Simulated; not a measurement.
# As2Mn2Pd, BLYP +U: a self-consistent calculation at fixed positions

Program: an electronic-structure code (development build), plane waves with its own PAW datasets. The cell is a known structure type with other elements put in, then strained and with its atoms displaced. It was generated, and needn't be a real material.

## Input

Lengths are in Å, energies in eV and positions fractional. Keys for the starting density, mixing and convergence are left out.

```yaml
crystal:
  lattice:
    - [2.010997, 3.511477, 0.046323]
    - [-2.13487, 3.582995, 0.070665]
    - [-0.040114, 0.111304, 6.633583]
  atoms:
    - { symbol: As, position: [0.326977, 0.329956, 0.258912] }
    - { symbol: As, position: [0.670911, 0.667355, 0.739139] }
    - { symbol: Mn, position: [0.323062, 0.340502, 0.621416] }
    - { symbol: Mn, position: [0.665278, 0.66802, 0.376064] }
    - { symbol: Pd, position: [0.989671, 0.004216, 0.000503] }
kpoints:
  mp_grid: { grid: [5, 5, 3], shift: [0.0, 0.5, 0.5] }
magnetization:
  spin_polarized: false
scf:
  occupations: { method: cold, width: 0.0316 }
  lower_state_search: "off"
hamiltonian:
  pseudopotentials: { kind: paw }
  xc: blyp
  hubbard:
    projectors: all-electron-ortho-atomic
    sites: [{ species: As, l: p, u_eff: 7.84 }]
basis:
  ecutwfc: 420
```

## Result

- Free energy: -24521.4513 eV per cell, -4904.2903 eV per atom (its zero depends on the PAW datasets)
- Energy extrapolated to zero smearing: -24521.4514 eV per cell
- Valence electrons: 78
- k-points at the start of the run: 38
- Spin: not polarised

Electrons near each atom are the smooth valence density's integral over a sphere (radii in Å: As 1.40, Mn 1.40, Pd 1.40). The spheres may overlap, only waves up to 11 Å⁻¹ are summed, and the values aren't ionic charges.

| Atom | Electrons |
|---|---|
| As 1 | 14.30 |
| As 2 | 14.30 |
| Mn 3 | 14.37 |
| Mn 4 | 14.37 |
| Pd 5 | 16.90 |

Eigenvalues of the Hubbard occupation matrices (for one spin):

- As 1 4p: 0.67 0.69 0.70
- As 2 4p: 0.67 0.69 0.71

Long-wave Fourier components of the smooth valence density, as its integral over the cell times exp(-iG·r), in electrons:

| h k l | d, Å | Re | Im |
|---|---|---|---|
| 0 0 1 | 6.630 | -5.06 | -0.22 |
| 0 1 0 | 3.632 | -9.70 | -0.12 |
| 1 1 0 | 3.544 | -10.5 | 0.21 |
| 1 0 0 | 3.525 | -8.26 | 0.38 |
| 0 0 2 | 3.315 | -8.07 | -0.33 |
| 0 1 1 | 3.222 | 15.4 | -1.02 |
| 1 1 1 | 3.169 | 25.4 | 0.73 |
| 0 1 -1 | 3.151 | 26.1 | -0.07 |
| 1 0 1 | 3.122 | 14.5 | 1.42 |
| 1 0 -1 | 3.103 | 25.0 | 0.66 |
| 1 1 -1 | 3.084 | 15.6 | 0.39 |
| 0 1 2 | 2.482 | 4.36 | 0.07 |
| 1 1 2 | 2.462 | 32.3 | 0.90 |
| 1 0 2 | 2.423 | 3.51 | -0.10 |

This state isn't known to be the ground state.
